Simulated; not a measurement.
# W, a composed functional: a self-consistent calculation at fixed positions

Program: an electronic-structure code (development build), plane waves with its own PAW datasets. The cell matches entry 9006507 of the Crystallography Open Database, at 1.047 times its volume per atom.

## Input

Lengths are in Å, energies in eV and positions fractional. Keys for the starting density, mixing and convergence are left out.

```yaml
crystal:
  lattice:
    - [-1.63582965, 1.63582965, 1.63582965]
    - [1.63582965, -1.63582965, 1.63582965]
    - [1.63582965, 1.63582965, -1.63582965]
  atoms:
    - { symbol: W, position: [0.0, 0.0, 0.0] }
kpoints:
  mp_grid: { grid: [8, 8, 8], shift: [0.5, 0.5, 0.5] }
magnetization:
  spin_polarized: false
scf:
  occupations: { method: cold, width: 0.0122 }
  lower_state_search: "off"
hamiltonian:
  pseudopotentials: { kind: paw }
  xc: { exchange: b88, correlation: lda }
basis:
  ecutwfc: 420
```

## Result

- Free energy: -10507.6434 eV per cell, -10507.6434 eV per atom (its zero depends on the PAW datasets)
- Energy extrapolated to zero smearing: -10507.6434 eV per cell
- Valence electrons: 14
- k-points at the start of the run: 26
- Spin: not polarised

Electrons near each atom are the smooth valence density's integral over a sphere (radii in Å: W 1.40). The spheres may overlap, only waves up to 11 Å⁻¹ are summed, and the values aren't ionic charges.

| Atom | Electrons |
|---|---|
| W 1 | 12.45 |

Long-wave Fourier components of the smooth valence density, as its integral over the cell times exp(-iG·r), in electrons:

| h k l | d, Å | Re | Im |
|---|---|---|---|
| 1 0 -1 | 2.313 | 5.07 | 0.00 |
| 1 -1 0 | 2.313 | 5.07 | 0.00 |
| 0 0 1 | 2.313 | 5.07 | 0.00 |
| 0 1 0 | 2.313 | 5.07 | 0.00 |
| 0 1 -1 | 2.313 | 5.07 | 0.00 |
| 1 0 0 | 2.313 | 5.07 | 0.00 |
| 1 -1 -1 | 1.636 | 2.36 | 0.00 |
| 1 1 -1 | 1.636 | 2.36 | 0.00 |
| 1 -1 1 | 1.636 | 2.36 | 0.00 |
| 0 1 1 | 1.336 | 1.19 | 0.00 |
| 0 1 -2 | 1.336 | 1.19 | 0.00 |
| 0 2 -1 | 1.336 | 1.19 | 0.00 |
| 1 0 -2 | 1.336 | 1.19 | 0.00 |
| 1 1 0 | 1.336 | 1.19 | 0.00 |

This state isn't known to be the ground state.
